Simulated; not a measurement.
# Ni4B4, a composed functional: a self-consistent calculation at fixed positions

Program: an electronic-structure code (development build), plane waves with its own PAW datasets. The cell is a known structure type with other elements put in, at an estimated volume. It was generated, and needn't be a real material.

## Input

Lengths are in Å, energies in eV and positions fractional. Keys for the starting density, mixing and convergence are left out.

```yaml
crystal:
  lattice:
    - [5.25585556, 0.0, 0.0]
    - [0.0, 2.81240141, 0.0]
    - [0.0, 0.0, 3.91813518]
  atoms:
    - { symbol: Ni, position: [0.17588, 0.25, 0.12083] }
    - { symbol: Ni, position: [0.32412, 0.75, 0.62083] }
    - { symbol: Ni, position: [0.67588, 0.25, 0.37917] }
    - { symbol: Ni, position: [0.82412, 0.75, 0.87917] }
    - { symbol: B, position: [0.0341, 0.25, 0.6128] }
    - { symbol: B, position: [0.4659, 0.75, 0.1128] }
    - { symbol: B, position: [0.5341, 0.25, 0.8872] }
    - { symbol: B, position: [0.9659, 0.75, 0.3872] }
kpoints:
  mp_grid: { grid: [4, 6, 5], shift: [0.0, 0.5, 0.5] }
magnetization:
  spin_polarized: false
scf:
  occupations: { method: fermi_dirac }
  lower_state_search: "off"
hamiltonian:
  pseudopotentials: { kind: paw }
  xc: { exchange: r2scan, correlation: pbe }
basis:
  ecutwfc: 500
```

## Result

- Free energy: -24006.6021 eV per cell, -3000.8253 eV per atom (its zero depends on the PAW datasets)
- Energy extrapolated to zero smearing: -24006.5529 eV per cell
- Valence electrons: 84
- k-points at the start of the run: 27
- Spin: not polarised

Electrons near each atom are the smooth valence density's integral over a sphere (radii in Å: Ni 1.38, B 1.15). The spheres may overlap, only waves up to 11 Å⁻¹ are summed, and the values aren't ionic charges.

| Atom | Electrons |
|---|---|
| Ni 1 | 18.82 |
| Ni 2 | 18.82 |
| Ni 3 | 18.82 |
| Ni 4 | 18.82 |
| B 5 | 3.68 |
| B 6 | 3.68 |
| B 7 | 3.68 |
| B 8 | 3.68 |

Long-wave Fourier components of the smooth valence density, as the integral over the cell of the density times exp(-iG·r), in electrons:

| h k l | d, Å | Re | Im |
|---|---|---|---|
| 1 0 1 | 3.141 | 13.7 | 0.00 |
| 1 0 -1 | 3.141 | 13.7 | 0.00 |
| 2 0 0 | 2.628 | -26.2 | 0.00 |
| 0 1 1 | 2.285 | -29.9 | 0.00 |
| 0 1 -1 | 2.285 | 29.9 | 0.00 |
| 2 0 1 | 2.183 | -24.1 | 0.00 |
| 2 0 -1 | 2.183 | 24.1 | 0.00 |
| 1 1 1 | 2.095 | -27.8 | 0.00 |
| 1 1 -1 | 2.095 | -27.8 | 0.00 |
| 1 -1 1 | 2.095 | 27.8 | 0.00 |
| 1 -1 -1 | 2.095 | 27.8 | 0.00 |
| 0 0 2 | 1.959 | 2.56 | 0.00 |
| 2 1 0 | 1.920 | -33.2 | 0.00 |
| 2 -1 0 | 1.920 | 33.2 | 0.00 |

This state isn't known to be the ground state. Spin polarisation was switched off, and a magnetic state may lie much lower.
